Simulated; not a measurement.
# Na2MgC2O6, PBE: a self-consistent calculation at fixed positions

Program: an electronic-structure code (development build), plane waves with its own PAW datasets. The cell is a slab in vacuum. It was generated, and needn't be a real material.

## Input

Lengths are in Å, energies in eV and positions fractional. Keys for the starting density, mixing and convergence are left out.

```yaml
crystal:
  lattice:
    - [4.83438, 0.0, 0.0]
    - [2.449802, 5.523092, 0.0]
    - [0.0, 0.0, 11.742037]
  atoms:
    - { symbol: Na, position: [0.347324, 0.43936, 0.10699] }
    - { symbol: Na, position: [0.166945, 0.759131, 0.311578] }
    - { symbol: Mg, position: [0.054858, 0.025622, 0.032908] }
    - { symbol: C, position: [0.907795, 0.352119, 0.238881] }
    - { symbol: C, position: [0.618985, 0.861994, 0.173995] }
    - { symbol: O, position: [0.978246, 0.286498, 0.142819] }
    - { symbol: O, position: [0.067973, 0.420208, 0.31475] }
    - { symbol: O, position: [0.643145, 0.36128, 0.269982] }
    - { symbol: O, position: [0.545849, 0.931609, 0.280188] }
    - { symbol: O, position: [0.426626, 0.822739, 0.110681] }
    - { symbol: O, position: [0.905643, 0.848432, 0.151006] }
kpoints:
  mp_grid: { grid: [4, 3, 1], shift: [0.5, 0.5, 0.0] }
magnetization:
  spin_polarized: false
scf:
  occupations: { method: fermi_dirac }
  lower_state_search: "off"
hamiltonian:
  pseudopotentials: { kind: paw }
  xc: pbe
basis:
  ecutwfc: 420
```

## Result

- Free energy: -8802.1454 eV per cell, -800.1950 eV per atom (its zero depends on the PAW datasets)
- Energy extrapolated to zero smearing: -8802.0653 eV per cell
- Valence electrons: 72
- k-points at the start of the run: 6
- Spin: not polarised

Electrons near each atom are the smooth valence density's integral over a sphere (radii in Å: Na 1.40, Mg 1.40, C 1.06, O 0.95). The spheres may overlap, only waves up to 11 Å⁻¹ are summed, and the values aren't ionic charges.

| Atom | Electrons |
|---|---|
| Na 1 | 8.30 |
| Na 2 | 8.33 |
| Mg 3 | 9.36 |
| C 4 | 6.05 |
| C 5 | 5.52 |
| O 6 | 6.14 |
| O 7 | 5.77 |
| O 8 | 5.85 |
| O 9 | 5.82 |
| O 10 | 5.98 |
| O 11 | 5.84 |

Long-wave Fourier components of the smooth valence density, as its integral over the cell times exp(-iG·r), in electrons:

| h k l | d, Å | Re | Im |
|---|---|---|---|
| 0 0 1 | 11.742 | 22.2 | -53.2 |
| 0 0 2 | 5.871 | -17.8 | -17.6 |
| 0 1 0 | 5.523 | 2.67 | 2.95 |
| 0 1 1 | 4.998 | 10.4 | 1.11 |
| 0 1 -1 | 4.998 | 4.46 | -3.49 |
| 1 1 0 | 4.438 | 6.87 | -2.93 |
| 1 0 0 | 4.419 | 8.59 | -7.12 |
| 1 1 1 | 4.152 | 6.12 | -4.87 |
| 1 1 -1 | 4.152 | 7.10 | -2.46 |
| 1 0 1 | 4.136 | 1.25 | -7.17 |
| 1 0 -1 | 4.136 | 5.83 | -0.02 |
| 0 1 2 | 4.023 | 6.22 | -5.65 |
| 0 1 -2 | 4.023 | 8.75 | 1.83 |
| 0 0 3 | 3.914 | 4.22 | -2.95 |

This state isn't known to be the ground state.
